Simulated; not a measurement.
# V9Eu5, a composed functional: a self-consistent calculation at fixed positions

Program: an electronic-structure code (development build), plane waves with its own PAW datasets. The cell is a known structure type with other elements put in, then strained and with its atoms displaced. It was generated, and needn't be a real material.

## Input

Lengths are in Å, energies in eV and positions fractional. Keys for the starting density, mixing and convergence are left out.

```yaml
crystal:
  lattice:
    - [5.784259, -0.010426, 0.214891]
    - [-2.901159, 5.078575, -0.023804]
    - [-2.460194, 1.891816, 11.763579]
  atoms:
    - { symbol: V, position: [0.123792, 0.882525, 0.371378] }
    - { symbol: V, position: [0.856125, 0.127566, 0.625821] }
    - { symbol: V, position: [0.984039, 0.980685, 0.000262] }
    - { symbol: V, position: [0.229054, 0.734952, 0.189338] }
    - { symbol: V, position: [0.261105, 0.284991, 0.187656] }
    - { symbol: V, position: [0.749296, 0.770114, 0.197689] }
    - { symbol: V, position: [0.761672, 0.24155, 0.796044] }
    - { symbol: V, position: [0.304117, 0.248362, 0.797911] }
    - { symbol: V, position: [0.746884, 0.736843, 0.802587] }
    - { symbol: Eu, position: [0.272916, 0.656126, 0.938795] }
    - { symbol: Eu, position: [0.671331, 0.31401, 0.048752] }
    - { symbol: Eu, position: [0.500189, 0.502311, 0.502994] }
    - { symbol: Eu, position: [0.202671, 0.780555, 0.652647] }
    - { symbol: Eu, position: [0.779995, 0.216809, 0.34594] }
kpoints:
  mp_grid: { grid: [4, 4, 2], shift: [0.5, 0.0, 0.0] }
magnetization:
  spin_polarized: false
scf:
  occupations: { method: fermi_dirac }
  lower_state_search: standard
hamiltonian:
  pseudopotentials: { kind: paw }
  xc: { exchange: r2scan, correlation: pbesol }
basis:
  ecutwfc: 500
```

## Result

- Free energy: -70193.4956 eV per cell, -5013.8211 eV per atom (its zero depends on the PAW datasets)
- Energy extrapolated to zero smearing: -70192.9143 eV per cell
- Valence electrons: 202
- k-points at the start of the run: 16
- Spin: not polarised

Electrons near each atom are the smooth valence density's integral over a sphere (radii in Å: V 1.40, Eu 1.40). The spheres may overlap, only waves up to 11 Å⁻¹ are summed, and the values aren't ionic charges.

| Atom | Electrons |
|---|---|
| V 1 | 11.81 |
| V 2 | 11.87 |
| V 3 | 11.85 |
| V 4 | 11.85 |
| V 5 | 11.88 |
| V 6 | 11.89 |
| V 7 | 11.95 |
| V 8 | 11.85 |
| V 9 | 11.91 |
| Eu 10 | 14.70 |
| Eu 11 | 14.70 |
| Eu 12 | 14.56 |
| Eu 13 | 14.65 |
| Eu 14 | 14.63 |

Long-wave Fourier components of the smooth valence density, as its integral over the cell times exp(-iG·r), in electrons:

| h k l | d, Å | Re | Im |
|---|---|---|---|
| 0 0 1 | 11.814 | 15.8 | 2.01 |
| 0 0 2 | 5.907 | -16.7 | -2.19 |
| 1 0 0 | 5.012 | 7.74 | 1.65 |
| 0 1 0 | 4.997 | 3.47 | -0.01 |
| 1 -1 -1 | 4.946 | 9.09 | 0.87 |
| 0 1 1 | 4.919 | -0.03 | 0.26 |
| 1 -1 0 | 4.899 | 2.05 | -3.14 |
| 1 0 -1 | 4.718 | 4.54 | 0.42 |
| 1 0 1 | 4.516 | -0.92 | -4.04 |
| 0 1 -1 | 4.340 | -5.28 | 1.06 |
| 1 -1 -2 | 4.286 | -0.33 | 0.08 |
| 1 -1 1 | 4.197 | -4.92 | -3.56 |
| 0 1 2 | 4.191 | -5.69 | 0.41 |
| 1 0 -2 | 3.942 | -1.78 | -1.28 |

This state isn't known to be the ground state.
